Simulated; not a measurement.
# B6BeHg, r2SCANh: a self-consistent calculation at fixed positions

Program: an electronic-structure code (development build), plane waves with its own PAW datasets. The cell is a known structure type with other elements put in, then strained and with its atoms displaced. It was generated, and needn't be a real material.

## Input

Lengths are in Å, energies in eV and positions fractional. Keys for the starting density, mixing and convergence are left out.

```yaml
crystal:
  lattice:
    - [4.462571, -0.030658, 0.026445]
    - [-2.257837, 3.890858, 0.017631]
    - [0.042222, -2.550648, 4.114546]
  atoms:
    - { symbol: B, position: [0.284039, 0.910534, 0.797921] }
    - { symbol: B, position: [0.953543, 0.192768, 0.792668] }
    - { symbol: B, position: [0.622902, 0.554705, 0.772037] }
    - { symbol: B, position: [0.796271, 0.107156, 0.219198] }
    - { symbol: B, position: [0.084667, 0.827479, 0.2383] }
    - { symbol: B, position: [0.341041, 0.382522, 0.20039] }
    - { symbol: Be, position: [0.023345, 0.006082, 0.983602] }
    - { symbol: Hg, position: [0.523856, 0.002158, 0.487147] }
kpoints:
  mp_grid: { grid: [3, 3, 3], shift: [0, 0, 0] }
magnetization:
  spin_polarized: false
scf:
  occupations: { method: cold, width: 0.0118 }
hamiltonian:
  pseudopotentials: { kind: paw }
  xc: r2scanh
basis:
  ecutwfc: 500
```

## Result

The hybrid ran on the mesh above. Its free energy and density were then corrected to a 5×5×4 mesh, by adding the change that an r2SCAN run showed between the two meshes.

- Free energy: -14835.8048 eV per cell, -1854.4756 eV per atom (its zero depends on the PAW datasets)
- Valence electrons: 40
- k-points at the start of the run: 14
- Spin: not polarised

Electrons near each atom are the smooth valence density's integral over a sphere (radii in Å: B 1.15, Be 1.31, Hg 1.40). The spheres may overlap, only waves up to 11 Å⁻¹ are summed, and the values aren't ionic charges.

| Atom | Electrons |
|---|---|
| B 1 | 3.09 |
| B 2 | 2.92 |
| B 3 | 2.77 |
| B 4 | 3.34 |
| B 5 | 2.92 |
| B 6 | 3.04 |
| Be 7 | 5.14 |
| Hg 8 | 20.29 |

Long-wave Fourier components of the smooth valence density, as its integral over the cell times exp(-iG·r), in electrons:

| h k l | d, Å | Re | Im |
|---|---|---|---|
| 0 0 1 | 4.135 | -11.4 | -1.16 |
| 1 -1 0 | 3.709 | -11.7 | 1.96 |
| 1 0 0 | 3.691 | -11.9 | 1.29 |
| 0 1 -1 | 3.682 | -12.3 | 1.17 |
| 0 1 0 | 3.310 | 15.5 | -0.96 |
| 1 -1 1 | 3.299 | 15.0 | -0.81 |
| 1 0 -1 | 3.241 | 14.3 | -2.78 |
| 1 0 1 | 2.435 | 10.3 | -1.42 |
| 1 -1 -1 | 2.422 | 10.1 | -1.90 |
| 0 1 -2 | 2.402 | 10.0 | -2.02 |
| 1 -2 1 | 2.249 | 9.03 | -0.21 |
| 2 -1 0 | 2.231 | 7.02 | -2.09 |
| 1 1 -1 | 2.222 | 6.36 | -2.32 |
| 0 1 1 | 2.105 | -8.12 | -0.90 |

This state isn't known to be the ground state.
